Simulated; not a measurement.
# Cs2Ni2Br6, PBE with spin-orbit coupling: a self-consistent calculation at fixed positions

Program: an electronic-structure code (development build), plane waves with its own PAW datasets. The cell is a known structure type with other elements put in, at an estimated volume. It was generated, and needn't be a real material.

## Input

Lengths are in Å, energies in eV and positions fractional. Keys for the starting density, mixing and convergence are left out.

```yaml
crystal:
  lattice:
    - [7.339638, 0.0, 0.0]
    - [-3.669819, 6.356315, 0.0]
    - [0.0, 0.0, 6.148767]
  atoms:
    - { symbol: Cs, position: [0.3333, 0.6667, 0.75] }
    - { symbol: Cs, position: [0.6666, 0.3333, 0.25] }
    - { symbol: Ni, position: [0.0, 0.0, 0.0] }
    - { symbol: Ni, position: [0.0, 0.0, 0.5] }
    - { symbol: Br, position: [0.15948, 0.31895, 0.25] }
    - { symbol: Br, position: [0.84053, 0.15948, 0.75] }
    - { symbol: Br, position: [0.68105, 0.84053, 0.25] }
    - { symbol: Br, position: [0.84052, 0.68105, 0.75] }
    - { symbol: Br, position: [0.15947, 0.84052, 0.25] }
    - { symbol: Br, position: [0.31895, 0.15947, 0.75] }
kpoints:
  mp_grid: { grid: [3, 3, 3], shift: [0.0, 0.0, 0.5] }
magnetization:
  noncollinear: true
  spin_orbit: true
scf:
  occupations: { method: cold, width: 0.0793 }
hamiltonian:
  pseudopotentials: { kind: paw_fr }
  xc: pbe
basis:
  ecutwfc: 420
```

## Result

- Free energy: -39739.8415 eV per cell, -3973.9842 eV per atom (its zero depends on the PAW datasets)
- Energy extrapolated to zero smearing: -39739.8455 eV per cell
- Valence electrons: 96
- k-points at the start of the run: 8
- Spin: spinor wavefunctions, with every site's spin moment under 0.01 μB

Electrons near each atom are the smooth valence density's integral over a sphere (radii in Å: Cs 1.40, Ni 1.38, Br 1.40). The spheres may overlap, only waves up to 11 Å⁻¹ are summed, and the values aren't ionic charges.

| Atom | Electrons |
|---|---|
| Cs 1 | 6.67 |
| Cs 2 | 6.67 |
| Ni 3 | 17.36 |
| Ni 4 | 17.36 |
| Br 5 | 6.10 |
| Br 6 | 6.10 |
| Br 7 | 6.10 |
| Br 8 | 6.10 |
| Br 9 | 6.10 |
| Br 10 | 6.10 |

Long-wave Fourier components of the smooth valence density, as its integral over the cell times exp(-iG·r), in electrons:

| h k l | d, Å | Re | Im |
|---|---|---|---|
| 0 1 0 | 6.356 | 34.2 | 0.00 |
| 1 0 0 | 6.356 | 34.2 | 0.00 |
| 1 -1 0 | 6.356 | 34.2 | 0.00 |
| 0 1 1 | 4.419 | -1.76 | 0.00 |
| 0 1 -1 | 4.419 | 1.76 | 0.00 |
| 1 0 1 | 4.419 | 1.76 | 0.00 |
| 1 0 -1 | 4.419 | -1.76 | 0.00 |
| 1 -1 1 | 4.419 | -1.76 | 0.00 |
| 1 -1 -1 | 4.419 | 1.76 | 0.00 |
| 1 1 0 | 3.670 | 29.9 | 0.00 |
| 1 -2 0 | 3.670 | 29.9 | 0.00 |
| 2 -1 0 | 3.670 | 29.9 | 0.01 |
| 0 2 0 | 3.178 | 15.0 | 0.00 |
| 2 0 0 | 3.178 | 15.0 | 0.00 |

A later search on this cell and these settings reached a state 111 meV per atom lower, so the state above isn't the ground state.
